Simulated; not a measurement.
# Sb4Zr4Pd4, r2SCAN: a self-consistent calculation at fixed positions

Program: an electronic-structure code (development build), plane waves with its own PAW datasets. The cell is strained, with displaced atoms. It was generated, and needn't be a real material.

## Input

Lengths are in Å, energies in eV and positions fractional. Keys for the starting density, mixing and convergence are left out.

```yaml
crystal:
  lattice:
    - [6.637815, -0.000772, 0.000247]
    - [-0.000486, 4.178521, -0.000129]
    - [0.000285, -0.000237, 7.666637]
  atoms:
    - { symbol: Sb, position: [0.277968, 0.249428, 0.102453] }
    - { symbol: Sb, position: [0.248104, 0.733543, 0.618711] }
    - { symbol: Sb, position: [0.770907, 0.27224, 0.394541] }
    - { symbol: Sb, position: [0.742912, 0.757063, 0.891495] }
    - { symbol: Zr, position: [0.52867, 0.2543, 0.692218] }
    - { symbol: Zr, position: [0.991234, 0.757165, 0.19991] }
    - { symbol: Zr, position: [0.029602, 0.243441, 0.805371] }
    - { symbol: Zr, position: [0.479725, 0.743733, 0.309454] }
    - { symbol: Pd, position: [0.653473, 0.263122, 0.059591] }
    - { symbol: Pd, position: [0.837504, 0.725735, 0.569331] }
    - { symbol: Pd, position: [0.14431, 0.251209, 0.421308] }
    - { symbol: Pd, position: [0.335345, 0.748681, 0.934637] }
kpoints:
  mp_grid: { grid: [3, 4, 3], shift: [0.0, 0.5, 0.5] }
magnetization:
  spin_polarized: false
scf:
  occupations: { method: fermi_dirac }
  lower_state_search: "off"
hamiltonian:
  pseudopotentials: { kind: paw }
  xc: r2scan
basis:
  ecutwfc: 500
```

## Result

- Free energy: -70727.2150 eV per cell, -5893.9346 eV per atom (its zero depends on the PAW datasets)
- Energy extrapolated to zero smearing: -70727.1230 eV per cell
- Valence electrons: 180
- k-points at the start of the run: 18
- Spin: not polarised

Electrons near each atom are the smooth valence density's integral over a sphere (radii in Å: Sb 1.40, Zr 1.40, Pd 1.40). The spheres may overlap, only waves up to 11 Å⁻¹ are summed, and the values aren't ionic charges.

| Atom | Electrons |
|---|---|
| Sb 1 | 13.71 |
| Sb 2 | 13.60 |
| Sb 3 | 13.71 |
| Sb 4 | 13.62 |
| Zr 5 | 10.13 |
| Zr 6 | 10.09 |
| Zr 7 | 10.11 |
| Zr 8 | 10.08 |
| Pd 9 | 17.75 |
| Pd 10 | 17.77 |
| Pd 11 | 17.72 |
| Pd 12 | 17.81 |

Long-wave Fourier components of the smooth valence density, as its integral over the cell times exp(-iG·r), in electrons:

| h k l | d, Å | Re | Im |
|---|---|---|---|
| 0 0 1 | 7.667 | 1.00 | 0.88 |
| 1 0 0 | 6.638 | 0.00 | -0.27 |
| 1 0 1 | 5.018 | -23.0 | -4.06 |
| 1 0 -1 | 5.018 | -20.8 | -1.70 |
| 0 1 0 | 4.178 | -5.60 | -0.11 |
| 0 0 2 | 3.833 | 21.2 | 2.10 |
| 0 1 -1 | 3.669 | 24.3 | -0.43 |
| 0 1 1 | 3.669 | -17.2 | -0.37 |
| 1 -1 0 | 3.537 | -0.62 | -2.03 |
| 1 1 0 | 3.536 | 1.48 | -2.78 |
| 1 0 2 | 3.320 | -5.58 | 7.06 |
| 1 0 -2 | 3.319 | 1.50 | -1.15 |
| 2 0 0 | 3.319 | -31.6 | 0.61 |
| 1 -1 1 | 3.212 | -5.92 | -3.36 |

This state isn't known to be the ground state.
